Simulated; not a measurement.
# SiCrMnCu2, r2SCAN +U with spin-orbit coupling: a self-consistent calculation at fixed positions

Program: an electronic-structure code (development build), plane waves with its own PAW datasets. The cell is a crystal's, with a point defect. It was generated, and needn't be a real material.

## Input

Lengths are in Å, energies in eV and positions fractional. Keys for the starting density, mixing and convergence are left out.

```yaml
crystal:
  lattice:
    - [-0.060103, 3.798589, 0.008513]
    - [3.842753, -0.060103, -0.003839]
    - [1.896117, 1.858616, -4.686406]
  atoms:
    - { symbol: Si, position: [0.397763, 0.399698, 0.254194] }
    - { symbol: Cr, position: [0.650439, 0.634375, 0.744442], spin: 3, spin_axis: [0.35203, 0.34506, -0.87006] }
    - { symbol: Mn, position: [0.983523, 0.030246, 0.020073], spin: -4.5, spin_axis: [0.35203, 0.34506, -0.87006] }
    - { symbol: Cu, position: [0.707518, 0.282438, 0.476714], spin: 1, spin_axis: [0.35203, 0.34506, -0.87006] }
    - { symbol: Cu, position: [0.216211, 0.702579, 0.481656], spin: -1, spin_axis: [0.35203, 0.34506, -0.87006] }
kpoints:
  mp_grid: { grid: [5, 5, 4], shift: [0.0, 0.0, 0.0] }
magnetization:
  noncollinear: true
  spin_orbit: true
scf:
  occupations: { method: gaussian, width: 0.165 }
hamiltonian:
  pseudopotentials: { kind: paw_fr }
  xc: r2scan
  hubbard:
    projectors: all-electron-ortho-atomic
    sites:
      - { species: Cr, l: d, u_eff: 1.04 }
      - { species: Cu, l: d, u_eff: 1.97 }
      - { species: Mn, l: d, u_eff: 1.45 }
basis:
  ecutwfc: 500
```

## Result

- Free energy: -21176.8487 eV per cell, -4235.3697 eV per atom (its zero depends on the PAW datasets)
- Energy extrapolated to zero smearing: -21176.8367 eV per cell
- Valence electrons: 71
- k-points at the start of the run: 100
- Spin: spinor wavefunctions
- Total spin moment of the cell: about (-0.1, -0.1, 0.3) μB

Electrons near each atom are the smooth valence density's integral over a sphere (radii in Å: Si 1.40, Cr 1.40, Mn 1.40, Cu 1.40). The spheres may overlap, only waves up to 11 Å⁻¹ are summed, and the values aren't ionic charges. The spin moments are the program's own, under a smooth weight round each atom that overlaps its neighbours', so an atom can show some of a neighbour's spin and they needn't add up to the total.

| Atom | Electrons | Spin moment (x, y, z), μB |
|---|---|---|
| Si 1 | 4.67 | 0.02, 0.02, -0.04 |
| Cr 2 | 13.74 | 1.17, 1.14, -2.88 |
| Mn 3 | 13.84 | -1.42, -1.39, 3.50 |
| Cu 4 | 19.45 | 0.06, 0.06, -0.15 |
| Cu 5 | 19.50 | 0.08, 0.08, -0.20 |

Eigenvalues of the Hubbard occupation matrices (spin and orbital together):

- Cr 2 3d: 0.09 0.09 0.12 0.13 0.17 0.87 0.91 0.91 0.92 0.95
- Mn 3 3d: 0.05 0.06 0.11 0.12 0.14 0.97 0.98 0.98 0.99 0.99
- Cu 4 3d: 0.96 0.96 0.97 0.97 0.97 0.97 0.98 0.98 0.99 0.99
- Cu 5 3d: 0.95 0.96 0.96 0.97 0.97 0.98 0.98 0.98 0.98 0.99

Long-wave Fourier components of the smooth valence density, as its integral over the cell times exp(-iG·r), in electrons:

| h k l | d, Å | Re | Im |
|---|---|---|---|
| 0 0 1 | 4.689 | -21.4 | 3.26 |
| 0 1 1 | 3.557 | 9.45 | -8.05 |
| 0 1 0 | 3.552 | -4.97 | 4.28 |
| 1 0 0 | 3.525 | 2.95 | 8.40 |
| 1 0 1 | 3.514 | 3.37 | -4.77 |
| 1 -1 0 | 2.744 | -7.41 | -3.22 |
| 1 1 1 | 2.659 | -6.04 | -14.8 |
| 0 1 2 | 2.427 | 8.71 | -11.0 |
| 0 1 -1 | 2.422 | 22.2 | 3.61 |
| 1 0 -1 | 2.419 | 15.9 | 6.16 |
| 1 0 2 | 2.408 | 12.8 | -7.99 |
| 1 -1 -1 | 2.373 | 31.6 | -2.29 |
| 1 -1 1 | 2.364 | 32.4 | 16.7 |
| 0 0 2 | 2.344 | 24.9 | 3.98 |

This state isn't known to be the ground state.
